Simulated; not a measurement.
# Ge2Sc2Se2, r2SCAN: a self-consistent calculation at fixed positions

Program: an electronic-structure code (development build), plane waves with its own PAW datasets. The cell is a known structure type with other elements put in, then strained and with its atoms displaced. It was generated, and needn't be a real material.

## Input

Lengths are in Å, energies in eV and positions fractional. Keys for the starting density, mixing and convergence are left out.

```yaml
crystal:
  lattice:
    - [3.718276, -0.094864, 0.094469]
    - [-0.094864, 3.68309, 0.030797]
    - [0.20778, 0.067736, 8.661183]
  atoms:
    - { symbol: Ge, position: [0.022466, 0.048951, 0.98042] }
    - { symbol: Ge, position: [0.460623, 0.491251, 0.010737] }
    - { symbol: Sc, position: [0.983723, 0.468549, 0.25781] }
    - { symbol: Sc, position: [0.517536, 0.025717, 0.739728] }
    - { symbol: Se, position: [0.010349, 0.373493, 0.611833] }
    - { symbol: Se, position: [0.564681, 0.978909, 0.382618] }
kpoints:
  mp_grid: { grid: [5, 5, 2], shift: [0.5, 0.5, 0.0] }
magnetization:
  spin_polarized: false
scf:
  occupations: { method: fermi_dirac }
  lower_state_search: "off"
hamiltonian:
  pseudopotentials: { kind: paw }
  xc: r2scan
basis:
  ecutwfc: 500
```

## Result

- Free energy: -23848.7008 eV per cell, -3974.7835 eV per atom (its zero depends on the PAW datasets)
- Energy extrapolated to zero smearing: -23848.6565 eV per cell
- Valence electrons: 82
- k-points at the start of the run: 26
- Spin: not polarised

Electrons near each atom are the smooth valence density's integral over a sphere (radii in Å: Ge 1.40, Sc 1.40, Se 1.40). The spheres may overlap, only waves up to 11 Å⁻¹ are summed, and the values aren't ionic charges.

| Atom | Electrons |
|---|---|
| Ge 1 | 13.17 |
| Ge 2 | 13.18 |
| Sc 3 | 9.53 |
| Sc 4 | 9.66 |
| Se 5 | 15.19 |
| Se 6 | 15.15 |

Long-wave Fourier components of the smooth valence density, as its integral over the cell times exp(-iG·r), in electrons:

| h k l | d, Å | Re | Im |
|---|---|---|---|
| 0 0 1 | 8.652 | 2.40 | 0.33 |
| 0 0 2 | 4.326 | 9.81 | 1.12 |
| 1 0 0 | 3.711 | 1.19 | 1.49 |
| 0 1 0 | 3.679 | 3.15 | -13.7 |
| 1 0 1 | 3.474 | 2.94 | -3.94 |
| 0 1 1 | 3.408 | 3.69 | 4.05 |
| 0 1 -1 | 3.364 | -9.57 | -0.58 |
| 1 0 -1 | 3.350 | -4.29 | -10.1 |
| 1 0 2 | 2.889 | -4.10 | -20.0 |
| 0 0 3 | 2.884 | 31.8 | 2.17 |
| 0 1 2 | 2.828 | -9.14 | 17.6 |
| 0 1 -2 | 2.778 | 7.25 | -21.7 |
| 1 0 -2 | 2.750 | 5.45 | 10.3 |
| 1 -1 0 | 2.683 | -8.78 | 16.3 |

This state isn't known to be the ground state.
